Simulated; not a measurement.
# O8W2K4, a composed functional: a self-consistent calculation at fixed positions

Program: an electronic-structure code (development build), plane waves with its own PAW datasets. The cell matches entry 2107025 of the Crystallography Open Database, at 1.033 times its volume per atom.

## Input

Lengths are in Å, energies in eV and positions fractional. Keys for the starting density, mixing and convergence are left out.

```yaml
crystal:
  lattice:
    - [0.0, 6.17154, 0.0]
    - [6.262521, -3.08577, 0.0]
    - [3.345409, 0.0, -6.871284]
  atoms:
    - { symbol: O, position: [0.336, 0.672, 0.623] }
    - { symbol: O, position: [0.664, 0.328, 0.377] }
    - { symbol: W, position: [0.1755, 0.351, 0.7725] }
    - { symbol: W, position: [0.8245, 0.649, 0.2275] }
    - { symbol: O, position: [0.084, 0.168, 0.649] }
    - { symbol: O, position: [0.916, 0.832, 0.351] }
    - { symbol: O, position: [0.38, 0.282, 0.926] }
    - { symbol: O, position: [0.098, 0.718, 0.074] }
    - { symbol: O, position: [0.62, 0.718, 0.074] }
    - { symbol: O, position: [0.902, 0.282, 0.926] }
    - { symbol: K, position: [0.846, 0.692, 0.741] }
    - { symbol: K, position: [0.154, 0.308, 0.259] }
    - { symbol: K, position: [0.51, 0.02, 0.765] }
    - { symbol: K, position: [0.49, 0.98, 0.235] }
kpoints:
  mp_grid: { grid: [4, 3, 3], shift: [0.0, 0.0, 0.5] }
magnetization:
  spin_polarized: false
scf:
  occupations: { method: fermi_dirac }
  lower_state_search: "off"
hamiltonian:
  pseudopotentials: { kind: paw }
  xc: { exchange: b88, correlation: pbe }
basis:
  ecutwfc: 420
```

## Result

- Free energy: -31572.8570 eV per cell, -2255.2041 eV per atom (its zero depends on the PAW datasets)
- Energy extrapolated to zero smearing: -31572.8570 eV per cell
- Valence electrons: 112
- k-points at the start of the run: 19
- Spin: not polarised

Electrons near each atom are the smooth valence density's integral over a sphere (radii in Å: O 0.95, W 1.40, K 1.40). The spheres may overlap, only waves up to 11 Å⁻¹ are summed, and the values aren't ionic charges.

| Atom | Electrons |
|---|---|
| O 1 | 5.70 |
| O 2 | 5.70 |
| W 3 | 13.86 |
| W 4 | 13.86 |
| O 5 | 5.75 |
| O 6 | 5.75 |
| O 7 | 5.71 |
| O 8 | 5.71 |
| O 9 | 5.71 |
| O 10 | 5.71 |
| K 11 | 7.84 |
| K 12 | 7.84 |
| K 13 | 7.84 |
| K 14 | 7.84 |

Long-wave Fourier components of the smooth valence density, as its integral over the cell times exp(-iG·r), in electrons:

| h k l | d, Å | Re | Im |
|---|---|---|---|
| 0 0 1 | 6.871 | 9.58 | 0.00 |
| 0 1 1 | 5.765 | 13.1 | 0.00 |
| 0 1 0 | 5.631 | -8.09 | 0.00 |
| 1 0 0 | 5.412 | 8.51 | 0.00 |
| 1 -1 0 | 5.412 | 8.51 | 0.00 |
| 1 0 1 | 4.767 | 16.4 | 0.00 |
| 1 -1 -1 | 4.767 | 16.4 | 0.00 |
| 1 0 -1 | 3.874 | -17.0 | 0.00 |
| 1 -1 1 | 3.874 | -17.0 | 0.00 |
| 0 1 2 | 3.753 | 20.6 | 0.00 |
| 0 1 -1 | 3.643 | -17.1 | 0.00 |
| 1 1 1 | 3.441 | -9.68 | 0.00 |
| 1 -2 -1 | 3.441 | -9.68 | 0.00 |
| 0 0 2 | 3.436 | -28.9 | 0.00 |

This state isn't known to be the ground state.
